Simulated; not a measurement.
# Cl8Li6Ni, r2SCAN: a self-consistent calculation at fixed positions

Program: an electronic-structure code (development build), plane waves with its own PAW datasets. The cell is a known structure type with other elements put in, then strained and with its atoms displaced. It was generated, and needn't be a real material.

## Input

Lengths are in Å, energies in eV and positions fractional. Keys for the starting density, mixing and convergence are left out.

```yaml
crystal:
  lattice:
    - [-0.001295, 5.091803, 5.099318]
    - [5.099629, 0.002118, 5.095905]
    - [5.105976, 5.094737, -0.004229]
  atoms:
    - { symbol: Cl, position: [0.755023, 0.247248, 0.240872] }
    - { symbol: Cl, position: [0.245447, 0.756378, 0.242429] }
    - { symbol: Cl, position: [0.239813, 0.763759, 0.755957] }
    - { symbol: Cl, position: [0.762313, 0.246163, 0.752158] }
    - { symbol: Cl, position: [0.239635, 0.240678, 0.761535] }
    - { symbol: Cl, position: [0.760708, 0.764774, 0.236358] }
    - { symbol: Cl, position: [0.248234, 0.251725, 0.240447] }
    - { symbol: Cl, position: [0.743435, 0.755055, 0.746973] }
    - { symbol: Li, position: [0.503893, 0.00058, 0.999649] }
    - { symbol: Li, position: [0.500301, 0.000672, 0.494596] }
    - { symbol: Li, position: [0.998134, 0.503662, 0.496998] }
    - { symbol: Li, position: [0.999297, 0.503033, 0.995098] }
    - { symbol: Li, position: [0.501254, 0.501301, 0.997179] }
    - { symbol: Li, position: [0.001242, 0.005716, 0.499726] }
    - { symbol: Ni, position: [0.001397, 0.998029, 0.002895] }
kpoints:
  mp_grid: { grid: [3, 3, 3], shift: [0.0, 0.5, 0.5] }
magnetization:
  spin_polarized: false
scf:
  occupations: { method: fermi_dirac }
  lower_state_search: "off"
hamiltonian:
  pseudopotentials: { kind: paw }
  xc: r2scan
basis:
  ecutwfc: 500
```

## Result

- Free energy: -15770.8119 eV per cell, -1051.3875 eV per atom (its zero depends on the PAW datasets)
- Energy extrapolated to zero smearing: -15770.6922 eV per cell
- Valence electrons: 92
- k-points at the start of the run: 14
- Spin: not polarised

Electrons near each atom are the smooth valence density's integral over a sphere (radii in Å: Cl 1.28, Li 1.40, Ni 1.38). The spheres may overlap, only waves up to 11 Å⁻¹ are summed, and the values aren't ionic charges.

| Atom | Electrons |
|---|---|
| Cl 1 | 6.26 |
| Cl 2 | 6.26 |
| Cl 3 | 6.27 |
| Cl 4 | 6.26 |
| Cl 5 | 6.26 |
| Cl 6 | 6.27 |
| Cl 7 | 6.29 |
| Cl 8 | 6.29 |
| Li 9 | 2.67 |
| Li 10 | 2.66 |
| Li 11 | 2.65 |
| Li 12 | 2.66 |
| Li 13 | 2.66 |
| Li 14 | 2.66 |
| Ni 15 | 17.22 |

Long-wave Fourier components of the smooth valence density, as its integral over the cell times exp(-iG·r), in electrons:

| h k l | d, Å | Re | Im |
|---|---|---|---|
| 0 0 1 | 5.892 | 18.5 | -0.27 |
| 1 0 0 | 5.888 | 18.2 | -0.05 |
| 1 1 1 | 5.886 | 18.2 | -0.07 |
| 0 1 0 | 5.883 | 18.4 | 0.16 |
| 0 1 1 | 5.103 | 11.4 | -0.10 |
| 1 1 0 | 5.100 | 11.5 | -0.37 |
| 1 0 1 | 5.092 | 11.4 | -0.61 |
| 1 0 -1 | 3.610 | 10.8 | -0.32 |
| 1 1 2 | 3.607 | 10.7 | -0.08 |
| 1 2 1 | 3.605 | 10.8 | 0.91 |
| 0 1 -1 | 3.604 | 10.7 | 0.15 |
| 2 1 1 | 3.603 | 10.7 | 0.78 |
| 1 -1 0 | 3.603 | 10.7 | -0.07 |
| 0 1 2 | 3.079 | 13.0 | -0.43 |

This state isn't known to be the ground state.
